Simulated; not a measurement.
# BC2N, PBE: a self-consistent calculation at fixed positions

Program: an electronic-structure code (development build), plane waves with its own PAW datasets. The cell matches entry 1525964 of the Crystallography Open Database, at 1.007 times its volume per atom.

## Input

Lengths are in Å, energies in eV and positions fractional. Keys for the starting density, mixing and convergence are left out.

```yaml
crystal:
  lattice:
    - [2.533822, 0.0, 0.0]
    - [0.0, 2.508163, 0.0]
    - [0.0, 0.0, 3.595361]
  atoms:
    - { symbol: B, position: [0.5, 0.0, 0.124] }
    - { symbol: C, position: [0.0, 0.0, 0.866] }
    - { symbol: C, position: [0.0, 0.5, 0.631] }
    - { symbol: "N", position: [0.5, 0.5, 0.38] }
kpoints:
  mp_grid: { grid: [7, 7, 5], shift: [0.5, 0.5, 0.0] }
magnetization:
  spin_polarized: false
scf:
  occupations: { method: fermi_dirac }
  lower_state_search: "off"
hamiltonian:
  pseudopotentials: { kind: paw }
  xc: pbe
basis:
  ecutwfc: 420
```

## Result

- Free energy: -1042.1305 eV per cell, -260.5326 eV per atom (its zero depends on the PAW datasets)
- Energy extrapolated to zero smearing: -1042.1305 eV per cell
- Valence electrons: 16
- k-points at the start of the run: 48
- Spin: not polarised

Electrons near each atom are the smooth valence density's integral over a sphere (radii in Å: B 1.15, C 1.06, N 1.02). The spheres may overlap, only waves up to 11 Å⁻¹ are summed, and the values aren't ionic charges.

| Atom | Electrons |
|---|---|
| B 1 | 4.38 |
| C 2 | 4.80 |
| C 3 | 4.63 |
| N 4 | 5.46 |

Long-wave Fourier components of the smooth valence density, as the integral over the cell of the density times exp(-iG·r), in electrons:

| h k l | d, Å | Re | Im |
|---|---|---|---|
| 0 0 1 | 3.595 | -1.30 | 0.25 |
| 1 0 0 | 2.534 | -0.12 | 0.00 |
| 0 1 0 | 2.508 | -1.48 | 0.00 |
| 1 0 1 | 2.071 | 1.25 | 4.07 |
| 1 0 -1 | 2.071 | 1.25 | -4.07 |
| 0 1 1 | 2.057 | 3.94 | 1.19 |
| 0 1 -1 | 2.057 | 3.94 | -1.19 |
| 0 0 2 | 1.798 | -0.10 | 1.43 |
| 1 1 0 | 1.782 | 1.41 | 0.00 |
| 1 -1 0 | 1.782 | 1.41 | 0.00 |
| 1 1 1 | 1.597 | -0.21 | -0.80 |
| 1 1 -1 | 1.597 | -0.21 | 0.80 |
| 1 -1 1 | 1.597 | -0.21 | -0.80 |
| 1 -1 -1 | 1.597 | -0.21 | 0.80 |

This state isn't known to be the ground state.
